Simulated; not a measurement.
# Rb2I2O5, PBE: a self-consistent calculation at fixed positions

Program: an electronic-structure code (development build), plane waves with its own PAW datasets. The cell is a crystal's, with a point defect. It was generated, and needn't be a real material.

## Input

Lengths are in Å, energies in eV and positions fractional. Keys for the starting density, mixing and convergence are left out.

```yaml
crystal:
  lattice:
    - [4.562144, 0.003416, -4.573803]
    - [-0.002048, 4.566407, -0.005464]
    - [4.55976, -0.007511, 4.571419]
  atoms:
    - { symbol: Rb, position: [0.997394, 0.990739, 0.996617] }
    - { symbol: Rb, position: [0.498042, 0.013604, 0.493668] }
    - { symbol: I, position: [0.995459, 0.517406, 0.497107] }
    - { symbol: I, position: [0.496834, 0.496685, 0.005706] }
    - { symbol: O, position: [0.258582, 0.498721, 0.251304] }
    - { symbol: O, position: [0.745926, 0.494508, 0.740492] }
    - { symbol: O, position: [0.246145, 0.507344, 0.757444] }
    - { symbol: O, position: [0.740447, 0.498161, 0.252381] }
    - { symbol: O, position: [0.500555, 0.004133, 0.999094] }
kpoints:
  mp_grid: { grid: [3, 4, 3], shift: [0.5, 0.0, 0.0] }
magnetization:
  spin_polarized: false
scf:
  occupations: { method: fermi_dirac }
  lower_state_search: "off"
hamiltonian:
  pseudopotentials: { kind: paw }
  xc: pbe
basis:
  ecutwfc: 420
```

## Result

- Free energy: -24390.1337 eV per cell, -2710.0149 eV per atom (its zero depends on the PAW datasets)
- Energy extrapolated to zero smearing: -24390.1013 eV per cell
- Valence electrons: 82
- k-points at the start of the run: 19
- Spin: not polarised

Electrons near each atom are the smooth valence density's integral over a sphere (radii in Å: Rb 1.40, I 1.40, O 0.95). The spheres may overlap, only waves up to 11 Å⁻¹ are summed, and the values aren't ionic charges.

| Atom | Electrons |
|---|---|
| Rb 1 | 7.45 |
| Rb 2 | 7.45 |
| I 3 | 14.82 |
| I 4 | 14.70 |
| O 5 | 5.48 |
| O 6 | 5.45 |
| O 7 | 5.45 |
| O 8 | 5.48 |
| O 9 | 5.47 |

Long-wave Fourier components of the smooth valence density, as its integral over the cell times exp(-iG·r), in electrons:

| h k l | d, Å | Re | Im |
|---|---|---|---|
| 1 0 0 | 6.460 | -6.32 | 0.17 |
| 0 0 1 | 6.457 | 5.42 | -0.88 |
| 1 0 -1 | 4.573 | -18.7 | -2.21 |
| 0 1 0 | 4.566 | -29.5 | 0.79 |
| 1 0 1 | 4.561 | -18.7 | 0.14 |
| 0 1 -1 | 3.732 | 5.49 | -1.42 |
| 1 1 0 | 3.731 | -4.17 | 2.34 |
| 1 -1 0 | 3.727 | -4.91 | -2.46 |
| 0 1 1 | 3.724 | 5.15 | -0.29 |
| 1 1 -1 | 3.235 | 25.1 | 0.34 |
| 2 0 0 | 3.230 | 16.1 | 0.71 |
| 1 -1 1 | 3.228 | 25.0 | 1.29 |
| 0 0 2 | 3.228 | 16.1 | 0.35 |
| 1 -1 -1 | 3.227 | 25.1 | 2.93 |

This state isn't known to be the ground state.
